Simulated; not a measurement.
# Ge2BaAl2, a composed functional: a self-consistent calculation at fixed positions

Program: an electronic-structure code (development build), plane waves with its own PAW datasets. The cell is strained, with displaced atoms. It was generated, and needn't be a real material.

## Input

Lengths are in Å, energies in eV and positions fractional. Keys for the starting density, mixing and convergence are left out.

```yaml
crystal:
  lattice:
    - [-0.054572, 4.064307, -0.016017]
    - [4.084431, -0.054572, 0.026993]
    - [1.971544, 2.030612, -6.492473]
  atoms:
    - { symbol: Ge, position: [0.435459, 0.344196, 0.275492] }
    - { symbol: Ge, position: [0.644571, 0.671521, 0.634706] }
    - { symbol: Ba, position: [0.009741, 0.970009, 0.997462] }
    - { symbol: Al, position: [0.765506, 0.219286, 0.51118] }
    - { symbol: Al, position: [0.195612, 0.684023, 0.471642] }
kpoints:
  mp_grid: { grid: [5, 5, 3], shift: [0.0, 0.0, 0.0] }
magnetization:
  spin_polarized: false
scf:
  occupations: { method: methfessel_paxton, width: 0.0217 }
  lower_state_search: "off"
hamiltonian:
  pseudopotentials: { kind: paw }
  xc:
    exchange: { pbe: { weight: 1.0, kappa: 0.551, mu: 0.1031 } }
    correlation: lda
basis:
  ecutwfc: 420
```

## Result

- Free energy: -15497.4072 eV per cell, -3099.4814 eV per atom (its zero depends on the PAW datasets)
- Energy extrapolated to zero smearing: -15497.4072 eV per cell
- Valence electrons: 44
- k-points at the start of the run: 38
- Spin: not polarised

Electrons near each atom are the smooth valence density's integral over a sphere (radii in Å: Ge 1.40, Ba 1.40, Al 1.40). The spheres may overlap, only waves up to 11 Å⁻¹ are summed, and the values aren't ionic charges.

| Atom | Electrons |
|---|---|
| Ge 1 | 13.31 |
| Ge 2 | 13.65 |
| Ba 3 | 7.39 |
| Al 4 | 2.75 |
| Al 5 | 2.69 |

Long-wave Fourier components of the smooth valence density, as its integral over the cell times exp(-iG·r), in electrons:

| h k l | d, Å | Re | Im |
|---|---|---|---|
| 0 0 1 | 6.497 | -7.15 | -3.20 |
| 0 1 0 | 3.910 | -6.86 | 1.46 |
| 1 0 1 | 3.886 | -0.58 | -0.52 |
| 0 1 1 | 3.881 | -6.61 | -1.66 |
| 1 0 0 | 3.870 | -11.6 | 4.17 |
| 0 0 2 | 3.249 | -5.67 | -6.67 |
| 0 1 -1 | 2.991 | 21.7 | -5.75 |
| 1 0 2 | 2.975 | 21.8 | 5.86 |
| 1 0 -1 | 2.952 | 18.0 | -9.09 |
| 0 1 2 | 2.952 | 19.6 | 9.97 |
| 1 -1 0 | 2.919 | 19.8 | -4.23 |
| 1 1 1 | 2.842 | 20.4 | -0.28 |
| 1 -1 1 | 2.678 | -9.95 | -1.73 |
| 1 -1 -1 | 2.648 | 1.94 | -0.28 |

This state isn't known to be the ground state.
